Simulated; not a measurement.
# O8W2Co2, PBE: a self-consistent calculation at fixed positions

Program: an electronic-structure code (development build), plane waves with its own PAW datasets. The cell matches entry 8103677 of the Crystallography Open Database, at 1.032 times its volume per atom.

## Input

Lengths are in Å, energies in eV and positions fractional. Keys for the starting density, mixing and convergence are left out.

```yaml
crystal:
  lattice:
    - [4.719374, 0.0, 0.0]
    - [0.0, 5.747675, 0.0]
    - [0.0, 0.0, 5.004064]
  atoms:
    - { symbol: O, position: [0.254, 0.3757, 0.3939] }
    - { symbol: O, position: [0.746, 0.3757, 0.1061] }
    - { symbol: O, position: [0.746, 0.6243, 0.6061] }
    - { symbol: O, position: [0.254, 0.6243, 0.8939] }
    - { symbol: W, position: [0.0, 0.1773, 0.25] }
    - { symbol: W, position: [0.0, 0.8227, 0.75] }
    - { symbol: O, position: [0.2176, 0.108, 0.9321] }
    - { symbol: O, position: [0.7824, 0.108, 0.5679] }
    - { symbol: O, position: [0.7824, 0.892, 0.0679] }
    - { symbol: O, position: [0.2176, 0.892, 0.4321] }
    - { symbol: Co, position: [0.5, 0.6712, 0.25] }
    - { symbol: Co, position: [0.5, 0.3288, 0.75] }
kpoints:
  mp_grid: { grid: [4, 3, 4], shift: [0.0, 0.0, 0.0] }
magnetization:
  spin_polarized: false
scf:
  occupations: { method: fermi_dirac }
  lower_state_search: "off"
hamiltonian:
  pseudopotentials: { kind: paw }
  xc: pbe
basis:
  ecutwfc: 420
```

## Result

- Free energy: -35559.9442 eV per cell, -2963.3287 eV per atom (its zero depends on the PAW datasets)
- Energy extrapolated to zero smearing: -35559.7928 eV per cell
- Valence electrons: 110
- k-points at the start of the run: 20
- Spin: not polarised

Electrons near each atom are the smooth valence density's integral over a sphere (radii in Å: O 0.95, W 1.40, Co 1.39). The spheres may overlap, only waves up to 11 Å⁻¹ are summed, and the values aren't ionic charges.

| Atom | Electrons |
|---|---|
| O 1 | 5.73 |
| O 2 | 5.73 |
| O 3 | 5.73 |
| O 4 | 5.73 |
| W 5 | 13.49 |
| W 6 | 13.49 |
| O 7 | 5.74 |
| O 8 | 5.74 |
| O 9 | 5.74 |
| O 10 | 5.74 |
| Co 11 | 16.40 |
| Co 12 | 16.40 |

Long-wave Fourier components of the smooth valence density, as its integral over the cell times exp(-iG·r), in electrons:

| h k l | d, Å | Re | Im |
|---|---|---|---|
| 0 1 0 | 5.748 | -3.10 | 0.00 |
| 1 0 0 | 4.719 | -5.18 | 0.00 |
| 0 1 1 | 3.774 | 4.87 | 0.00 |
| 0 1 -1 | 3.774 | -4.87 | 0.00 |
| 1 1 0 | 3.647 | 23.8 | 0.00 |
| 1 -1 0 | 3.647 | 23.8 | 0.00 |
| 1 1 1 | 2.947 | -33.3 | 0.00 |
| 1 1 -1 | 2.947 | 33.0 | 0.00 |
| 1 -1 1 | 2.947 | 33.3 | 0.00 |
| 1 -1 -1 | 2.947 | -33.0 | 0.00 |
| 0 2 0 | 2.874 | -18.0 | 0.00 |
| 0 0 2 | 2.502 | -20.1 | 0.00 |
| 0 2 1 | 2.492 | -12.0 | 0.00 |
| 0 2 -1 | 2.492 | 12.0 | 0.00 |

This state isn't known to be the ground state.
